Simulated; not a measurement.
# Co4Ta2, PBE: a self-consistent calculation at fixed positions

Program: an electronic-structure code (development build), plane waves with its own PAW datasets. The cell is strained, with displaced atoms. It was generated, and needn't be a real material.

## Input

Lengths are in Å, energies in eV and positions fractional. Keys for the starting density, mixing and convergence are left out.

```yaml
crystal:
  lattice:
    - [0.052977, 3.45565, 3.329156]
    - [3.409747, 0.062547, 3.319586]
    - [3.525978, 3.562311, -0.053684]
  atoms:
    - { symbol: Co, position: [0.616979, 0.690197, 0.635148] }
    - { symbol: Co, position: [0.143853, 0.597054, 0.62637] }
    - { symbol: Co, position: [0.571958, 0.6781, 0.084073] }
    - { symbol: Co, position: [0.635179, 0.152261, 0.622671] }
    - { symbol: Ta, position: [0.966637, 0.970477, 0.063898] }
    - { symbol: Ta, position: [0.208369, 0.275322, 0.264516] }
kpoints:
  mp_grid: { grid: [5, 5, 5], shift: [0.5, 0.0, 0.5] }
magnetization:
  spin_polarized: false
scf:
  occupations: { method: fermi_dirac }
  lower_state_search: "off"
hamiltonian:
  pseudopotentials: { kind: paw }
  xc: pbe
basis:
  ecutwfc: 420
```

## Result

- Free energy: -40369.2079 eV per cell, -6728.2013 eV per atom (its zero depends on the PAW datasets)
- Energy extrapolated to zero smearing: -40369.0657 eV per cell
- Valence electrons: 94
- k-points at the start of the run: 63
- Spin: not polarised

Electrons near each atom are the smooth valence density's integral over a sphere (radii in Å: Co 1.39, Ta 1.40). The spheres may overlap, only waves up to 11 Å⁻¹ are summed, and the values aren't ionic charges.

| Atom | Electrons |
|---|---|
| Co 1 | 17.34 |
| Co 2 | 17.11 |
| Co 3 | 17.27 |
| Co 4 | 17.23 |
| Ta 5 | 11.26 |
| Ta 6 | 11.16 |

Long-wave Fourier components of the smooth valence density, as its integral over the cell times exp(-iG·r), in electrons:

| h k l | d, Å | Re | Im |
|---|---|---|---|
| 0 0 1 | 4.056 | -10.1 | 11.5 |
| 1 1 1 | 3.971 | -6.92 | -16.8 |
| 1 0 0 | 3.895 | -13.3 | 8.71 |
| 0 1 0 | 3.880 | -7.80 | 15.6 |
| 1 0 1 | 3.474 | -6.70 | -5.19 |
| 0 1 1 | 3.438 | -0.69 | 1.73 |
| 1 1 0 | 3.351 | -2.87 | 2.58 |
| 1 1 2 | 2.506 | 12.3 | -4.62 |
| 0 1 -1 | 2.427 | 10.0 | 8.89 |
| 1 0 -1 | 2.422 | 8.47 | 5.19 |
| 2 1 1 | 2.397 | 7.68 | 10.1 |
| 1 -1 0 | 2.386 | 5.96 | 15.7 |
| 1 2 1 | 2.378 | 13.3 | 14.1 |
| 1 0 2 | 2.126 | 9.20 | 19.0 |

This state isn't known to be the ground state.
